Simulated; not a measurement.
# NaBa2ReO6, r2SCAN: a self-consistent calculation at fixed positions

Program: an electronic-structure code (development build), plane waves with its own PAW datasets. The cell is strained, with displaced atoms. It was generated, and needn't be a real material.

## Input

Lengths are in Å, energies in eV and positions fractional. Keys for the starting density, mixing and convergence are left out.

```yaml
crystal:
  lattice:
    - [-0.002445, 4.142668, 4.064946]
    - [4.007455, 0.03157, 4.030931]
    - [4.076323, 4.177521, -0.037298]
  atoms:
    - { symbol: Na, position: [0.49725, 0.472641, 0.500602] }
    - { symbol: Ba, position: [0.25543, 0.235879, 0.254851] }
    - { symbol: Ba, position: [0.734342, 0.771149, 0.735606] }
    - { symbol: Re, position: [0.02295, 0.018532, 0.94396] }
    - { symbol: O, position: [0.789491, 0.232715, 0.202579] }
    - { symbol: O, position: [0.235356, 0.77534, 0.225745] }
    - { symbol: O, position: [0.230468, 0.773885, 0.771995] }
    - { symbol: O, position: [0.768237, 0.233173, 0.7816] }
    - { symbol: O, position: [0.218006, 0.231816, 0.782154] }
    - { symbol: O, position: [0.797465, 0.781348, 0.218466] }
kpoints:
  mp_grid: { grid: [4, 4, 4], shift: [0.5, 0.0, 0.0] }
magnetization:
  spin_polarized: false
scf:
  occupations: { method: gaussian, width: 0.0837 }
  lower_state_search: "off"
hamiltonian:
  pseudopotentials: { kind: paw }
  xc: r2scan
basis:
  ecutwfc: 500
```

## Result

- Free energy: -27717.5174 eV per cell, -2771.7517 eV per atom (its zero depends on the PAW datasets)
- Energy extrapolated to zero smearing: -27717.5174 eV per cell
- Valence electrons: 80
- k-points at the start of the run: 32
- Spin: not polarised

Electrons near each atom are the smooth valence density's integral over a sphere (radii in Å: Na 1.40, Ba 1.40, Re 1.40, O 0.95). The spheres may overlap, only waves up to 11 Å⁻¹ are summed, and the values aren't ionic charges.

| Atom | Electrons |
|---|---|
| Na 1 | 8.70 |
| Ba 2 | 7.38 |
| Ba 3 | 7.38 |
| Re 4 | 16.15 |
| O 5 | 5.78 |
| O 6 | 5.70 |
| O 7 | 5.93 |
| O 8 | 5.88 |
| O 9 | 5.98 |
| O 10 | 5.75 |

Long-wave Fourier components of the smooth valence density, as the integral over the cell of the density times exp(-iG·r), in electrons:

| h k l | d, Å | Re | Im |
|---|---|---|---|
| 0 0 1 | 4.770 | 8.42 | 3.55 |
| 1 0 0 | 4.717 | 8.24 | -1.90 |
| 1 1 1 | 4.712 | 9.18 | -0.88 |
| 0 1 0 | 4.663 | 9.19 | -2.63 |
| 1 0 1 | 4.144 | 17.7 | 1.56 |
| 1 1 0 | 4.066 | 17.9 | -1.75 |
| 0 1 1 | 4.042 | 17.7 | 1.98 |
| 1 1 2 | 2.917 | 12.0 | 4.20 |
| 0 1 -1 | 2.903 | 11.6 | -3.19 |
| 2 1 1 | 2.901 | 12.8 | 2.56 |
| 1 0 -1 | 2.892 | 12.5 | -1.83 |
| 1 -1 0 | 2.870 | 12.0 | -0.72 |
| 1 2 1 | 2.842 | 12.0 | 2.73 |
| 1 0 2 | 2.505 | -0.17 | 3.87 |

This state isn't known to be the ground state.
